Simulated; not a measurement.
# TlSb2F6Bi, r2SCAN: a self-consistent calculation at fixed positions

Program: an electronic-structure code (development build), plane waves with its own PAW datasets. The cell is a known structure type with other elements put in, at an estimated volume. It was generated, and needn't be a real material.

## Input

Lengths are in Å, energies in eV and positions fractional. Keys for the starting density, mixing and convergence are left out.

```yaml
crystal:
  lattice:
    - [0.0, 4.51391, 4.51391]
    - [4.51391, 0.0, 4.51391]
    - [4.51391, 4.51391, 0.0]
  atoms:
    - { symbol: Tl, position: [0.5, 0.5, 0.5] }
    - { symbol: Sb, position: [0.25, 0.25, 0.25] }
    - { symbol: Sb, position: [0.75, 0.75, 0.75] }
    - { symbol: F, position: [0.77, 0.23, 0.23] }
    - { symbol: F, position: [0.23, 0.77, 0.23] }
    - { symbol: F, position: [0.23, 0.77, 0.77] }
    - { symbol: F, position: [0.77, 0.23, 0.77] }
    - { symbol: F, position: [0.23, 0.23, 0.77] }
    - { symbol: F, position: [0.77, 0.77, 0.23] }
    - { symbol: Bi, position: [0.0, 0.0, 0.0] }
kpoints:
  mp_grid: { grid: [4, 4, 4], shift: [0.0, 0.0, 0.0] }
magnetization:
  spin_polarized: false
scf:
  occupations: { method: fermi_dirac }
  lower_state_search: "off"
hamiltonian:
  pseudopotentials: { kind: paw }
  xc: r2scan
basis:
  ecutwfc: 500
```

## Result

- Free energy: -41719.8429 eV per cell, -4171.9843 eV per atom (its zero depends on the PAW datasets)
- Energy extrapolated to zero smearing: -41719.6652 eV per cell
- Valence electrons: 100
- k-points at the start of the run: 8
- Spin: not polarised

Electrons near each atom are the smooth valence density's integral over a sphere (radii in Å: Tl 1.40, Sb 1.40, F 0.96, Bi 1.40). The spheres may overlap, only waves up to 11 Å⁻¹ are summed, and the values aren't ionic charges.

| Atom | Electrons |
|---|---|
| Tl 1 | 11.16 |
| Sb 2 | 12.70 |
| Sb 3 | 12.70 |
| F 4 | 6.74 |
| F 5 | 6.74 |
| F 6 | 6.74 |
| F 7 | 6.74 |
| F 8 | 6.74 |
| F 9 | 6.74 |
| Bi 10 | 13.14 |

Long-wave Fourier components of the smooth valence density, as its integral over the cell times exp(-iG·r), in electrons:

| h k l | d, Å | Re | Im |
|---|---|---|---|
| 0 0 1 | 5.212 | 6.22 | 0.00 |
| 0 1 0 | 5.212 | 6.22 | 0.00 |
| 1 0 0 | 5.212 | 6.22 | 0.00 |
| 1 1 1 | 5.212 | 6.22 | 0.00 |
| 0 1 1 | 4.514 | 10.6 | 0.00 |
| 1 0 1 | 4.514 | 10.6 | 0.00 |
| 1 1 0 | 4.514 | 10.6 | 0.00 |
| 0 1 -1 | 3.192 | 23.4 | 0.00 |
| 1 0 -1 | 3.192 | 23.4 | 0.00 |
| 1 1 2 | 3.192 | 23.4 | 0.00 |
| 1 -1 0 | 3.192 | 23.4 | 0.00 |
| 1 2 1 | 3.192 | 23.4 | 0.00 |
| 2 1 1 | 3.192 | 23.4 | 0.00 |
| 0 1 2 | 2.722 | -0.37 | 0.00 |

This state isn't known to be the ground state.
